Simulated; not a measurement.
# Sm2Pt4, PBE: a self-consistent calculation at fixed positions

Program: an electronic-structure code (development build), plane waves with its own PAW datasets. The cell is strained, with displaced atoms. It was generated, and needn't be a real material.

## Input

Lengths are in Å, energies in eV and positions fractional. Keys for the starting density, mixing and convergence are left out.

```yaml
crystal:
  lattice:
    - [-0.01457, 3.737424, 3.792809]
    - [4.001168, -0.04901, 3.827249]
    - [3.88378, 3.654477, 0.068378]
  atoms:
    - { symbol: Sm, position: [0.995001, 0.026694, 0.941673] }
    - { symbol: Sm, position: [0.207332, 0.223312, 0.251064] }
    - { symbol: Pt, position: [0.61403, 0.643246, 0.602765] }
    - { symbol: Pt, position: [0.097751, 0.626775, 0.66514] }
    - { symbol: Pt, position: [0.606996, 0.65555, 0.181526] }
    - { symbol: Pt, position: [0.641065, 0.156435, 0.590042] }
kpoints:
  mp_grid: { grid: [4, 4, 4], shift: [0.0, 0.5, 0.0] }
magnetization:
  spin_polarized: false
scf:
  occupations: { method: fermi_dirac }
  lower_state_search: "off"
hamiltonian:
  pseudopotentials: { kind: paw }
  xc: pbe
basis:
  ecutwfc: 420
```

## Result

- Free energy: -66575.8233 eV per cell, -11095.9705 eV per atom (its zero depends on the PAW datasets)
- Energy extrapolated to zero smearing: -66575.0974 eV per cell
- Valence electrons: 104
- k-points at the start of the run: 32
- Spin: not polarised

Electrons near each atom are the smooth valence density's integral over a sphere (radii in Å: Sm 1.40, Pt 1.40). The spheres may overlap, only waves up to 11 Å⁻¹ are summed, and the values aren't ionic charges.

| Atom | Electrons |
|---|---|
| Sm 1 | 13.86 |
| Sm 2 | 13.94 |
| Pt 3 | 17.40 |
| Pt 4 | 17.18 |
| Pt 5 | 17.51 |
| Pt 6 | 17.23 |

Long-wave Fourier components of the smooth valence density, as its integral over the cell times exp(-iG·r), in electrons:

| h k l | d, Å | Re | Im |
|---|---|---|---|
| 0 1 0 | 4.475 | -5.26 | 7.70 |
| 1 0 0 | 4.426 | -4.30 | 10.0 |
| 1 1 1 | 4.402 | -19.4 | 1.09 |
| 0 0 1 | 4.299 | -13.5 | 7.88 |
| 0 1 1 | 3.947 | 3.38 | -1.07 |
| 1 1 0 | 3.775 | 1.02 | -6.59 |
| 1 0 1 | 3.719 | 7.81 | 1.31 |
| 1 2 1 | 2.765 | 12.8 | 1.09 |
| 1 -1 0 | 2.755 | 15.1 | 4.45 |
| 1 0 -1 | 2.692 | 16.0 | -12.6 |
| 2 1 1 | 2.662 | 12.6 | -0.18 |
| 1 1 2 | 2.661 | 15.5 | 10.1 |
| 0 1 -1 | 2.636 | 14.1 | -0.32 |
| 0 2 1 | 2.396 | 16.9 | 20.6 |

This state isn't known to be the ground state.
